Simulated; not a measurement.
# Mn2, PBE: a self-consistent calculation at fixed positions

Program: an electronic-structure code (development build), plane waves with its own PAW datasets. The cell is a known structure type with other elements put in, at an estimated volume. It was generated, and needn't be a real material.

## Input

Lengths are in Å, energies in eV and positions fractional. Keys for the starting density, mixing and convergence are left out.

```yaml
crystal:
  lattice:
    - [2.77098848, 0.0, 0.0]
    - [-1.38549424, 2.39974642, 0.0]
    - [0.0, 0.0, 4.48900134]
  atoms:
    - { symbol: Mn, position: [0.333333333, 0.666666667, 0.25], spin: 3.92, spin_axis: [-0.95479, -0.15124, 0.25592] }
    - { symbol: Mn, position: [0.666666667, 0.333333333, 0.75], spin: 3.92, spin_axis: [-0.73308, 0.25526, -0.63042] }
kpoints:
  mp_grid: { grid: [7, 7, 4], shift: [0.0, 0.0, 0.5] }
magnetization:
  noncollinear: true
  spin_orbit: false
scf:
  occupations: { method: gaussian, width: 0.1423 }
hamiltonian:
  pseudopotentials: { kind: paw }
  xc: pbe
basis:
  ecutwfc: 420
```

## Result

The moments were held by a constraint that the input above leaves out: spin_locking {"lock_directions": true}.

- Free energy: -7796.5650 eV per cell, -3898.2825 eV per atom (its zero depends on the PAW datasets)
- Energy extrapolated to zero smearing: -7796.5508 eV per cell
- Valence electrons: 30
- k-points at the start of the run: 16
- Spin: spinor wavefunctions
- Total spin moment of the cell: about (-5.6, 0.3, -1.2) μB

Electrons near each atom are the smooth valence density's integral over a sphere (radii in Å: Mn 1.40). The spheres may overlap, only waves up to 11 Å⁻¹ are summed, and the values aren't ionic charges. The spin moments are the program's own, under a smooth weight round each atom that overlaps its neighbours', so an atom can show some of a neighbour's spin and they needn't add up to the total.

| Atom | Electrons | Spin moment (x, y, z), μB |
|---|---|---|
| Mn 1 | 14.32 | -2.93, -0.46, 0.77 |
| Mn 2 | 14.32 | -2.26, 0.78, -1.92 |

Long-wave Fourier components of the smooth valence density, as its integral over the cell times exp(-iG·r), in electrons:

| h k l | d, Å | Re | Im |
|---|---|---|---|
| 0 1 0 | 2.400 | -8.84 | 0.00 |
| 1 0 0 | 2.400 | -8.84 | 0.00 |
| 1 -1 0 | 2.400 | -8.84 | 0.00 |
| 0 0 2 | 2.244 | -16.7 | 0.00 |
| 0 1 1 | 2.116 | 13.7 | 0.00 |
| 0 1 -1 | 2.116 | -13.7 | 0.00 |
| 1 0 1 | 2.116 | -13.7 | 0.00 |
| 1 0 -1 | 2.116 | 13.7 | 0.00 |
| 1 -1 1 | 2.116 | 13.7 | 0.00 |
| 1 -1 -1 | 2.116 | -13.7 | 0.00 |
| 0 1 2 | 1.639 | 6.01 | 0.00 |
| 0 1 -2 | 1.639 | 6.01 | 0.00 |
| 1 0 2 | 1.639 | 6.01 | 0.00 |
| 1 0 -2 | 1.639 | 6.01 | 0.00 |
